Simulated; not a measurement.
# Ta2C2, a composed functional: a self-consistent calculation at fixed positions

Program: an electronic-structure code (development build), plane waves with its own PAW datasets. The cell is strained, with displaced atoms. It was generated, and needn't be a real material.

## Input

Lengths are in Å, energies in eV and positions fractional. Keys for the starting density, mixing and convergence are left out.

```yaml
crystal:
  lattice:
    - [-2.209503, 4.454683, 2.233595]
    - [2.193336, -0.010923, 2.239273]
    - [2.157498, 2.188882, 0.024915]
  atoms:
    - { symbol: Ta, position: [0.992641, 0.019653, 0.961561] }
    - { symbol: Ta, position: [0.507069, 0.517324, 0.002758] }
    - { symbol: C, position: [0.253358, 0.782384, 0.4352] }
    - { symbol: C, position: [0.745432, 0.264816, 0.505807] }
kpoints:
  mp_grid: { grid: [2, 4, 5], shift: [0, 0, 0] }
magnetization:
  spin_polarized: false
scf:
  occupations: { method: gaussian, width: 0.0241 }
hamiltonian:
  pseudopotentials: { kind: paw }
  xc:
    exchange: pbe
    correlation: pbe
    exx: { coeff: 0.425, omega: 0.295 }
basis:
  ecutwfc: 420
```

## Result

The hybrid ran on the mesh above. Its free energy and density were then corrected to a 4×7×7 mesh, by adding the change that a PBE run showed between the two meshes.

- Free energy: -20371.0645 eV per cell, -5092.7661 eV per atom (its zero depends on the PAW datasets)
- Valence electrons: 34
- k-points at the start of the run: 22
- Spin: not polarised

Electrons near each atom are the smooth valence density's integral over a sphere (radii in Å: Ta 1.40, C 1.06). The spheres may overlap, only waves up to 11 Å⁻¹ are summed, and the values aren't ionic charges.

| Atom | Electrons |
|---|---|
| Ta 1 | 11.64 |
| Ta 2 | 11.73 |
| C 3 | 4.15 |
| C 4 | 4.24 |

Long-wave Fourier components of the smooth valence density, as its integral over the cell times exp(-iG·r), in electrons:

| h k l | d, Å | Re | Im |
|---|---|---|---|
| 1 0 0 | 5.121 | -0.17 | 0.91 |
| 0 1 0 | 2.684 | 0.23 | -0.12 |
| 1 0 1 | 2.639 | -1.06 | 1.79 |
| 0 1 1 | 2.633 | 0.72 | 1.40 |
| 1 -1 0 | 2.566 | 6.51 | 0.62 |
| 2 0 0 | 2.561 | 6.49 | -0.01 |
| 1 1 1 | 2.548 | 6.38 | -0.20 |
| 0 0 1 | 2.510 | 6.37 | 0.43 |
| 1 1 0 | 2.225 | 11.4 | -1.42 |
| 2 0 1 | 2.210 | 11.0 | 1.50 |
| 1 -1 -1 | 2.179 | 11.0 | -0.06 |
| 2 1 1 | 2.041 | -0.34 | 1.50 |
| 2 -1 0 | 2.036 | -0.09 | 0.68 |
| 1 0 -1 | 1.999 | 0.58 | -0.70 |

This state isn't known to be the ground state.
